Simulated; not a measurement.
# Mg2Cu3, PBE: a self-consistent calculation at fixed positions

Program: an electronic-structure code (development build), plane waves with its own PAW datasets. The cell is a crystal's, with a point defect. It was generated, and needn't be a real material.

## Input

Lengths are in Å, energies in eV and positions fractional. Keys for the starting density, mixing and convergence are left out.

```yaml
crystal:
  lattice:
    - [-0.011391, 3.558303, 3.618917]
    - [3.610807, -0.059836, 3.667361]
    - [3.54971, 3.54565, 0.001261]
  atoms:
    - { symbol: Mg, position: [0.360106, 0.374862, 0.379192] }
    - { symbol: Mg, position: [0.626373, 0.595628, 0.633083] }
    - { symbol: Cu, position: [0.988591, 0.977755, 0.029967] }
    - { symbol: Cu, position: [0.033357, 0.989637, 0.478905] }
    - { symbol: Cu, position: [0.01322, 0.498362, 0.987033] }
kpoints:
  mp_grid: { grid: [4, 4, 4], shift: [0.5, 0.0, 0.0] }
magnetization:
  spin_polarized: false
scf:
  occupations: { method: fermi_dirac }
  lower_state_search: "off"
hamiltonian:
  pseudopotentials: { kind: paw }
  xc: pbe
basis:
  ecutwfc: 420
```

## Result

- Free energy: -23722.7204 eV per cell, -4744.5441 eV per atom (its zero depends on the PAW datasets)
- Energy extrapolated to zero smearing: -23722.6672 eV per cell
- Valence electrons: 77
- k-points at the start of the run: 32
- Spin: not polarised

Electrons near each atom are the smooth valence density's integral over a sphere (radii in Å: Mg 1.40, Cu 1.40). The spheres may overlap, only waves up to 11 Å⁻¹ are summed, and the values aren't ionic charges.

| Atom | Electrons |
|---|---|
| Mg 1 | 8.85 |
| Mg 2 | 8.84 |
| Cu 3 | 18.42 |
| Cu 4 | 18.42 |
| Cu 5 | 18.43 |

Long-wave Fourier components of the smooth valence density, as its integral over the cell times exp(-iG·r), in electrons:

| h k l | d, Å | Re | Im |
|---|---|---|---|
| 0 1 0 | 4.226 | 3.90 | 2.05 |
| 1 0 0 | 4.152 | 37.9 | -4.07 |
| 1 1 1 | 4.133 | -5.43 | 1.50 |
| 0 0 1 | 4.131 | 4.99 | -3.47 |
| 1 1 0 | 3.642 | 15.8 | 2.28 |
| 0 1 1 | 3.585 | -14.0 | -5.21 |
| 1 0 1 | 3.581 | 14.6 | -0.65 |
| 1 2 1 | 2.572 | 0.37 | -0.76 |
| 0 1 -1 | 2.570 | -1.03 | 7.89 |
| 1 -1 0 | 2.559 | 25.8 | -3.92 |
| 1 0 -1 | 2.538 | 26.4 | 6.79 |
| 2 1 1 | 2.537 | -25.8 | 3.37 |
| 1 1 2 | 2.509 | -0.02 | -2.55 |
| 1 2 0 | 2.210 | 43.0 | 4.14 |

This state isn't known to be the ground state.
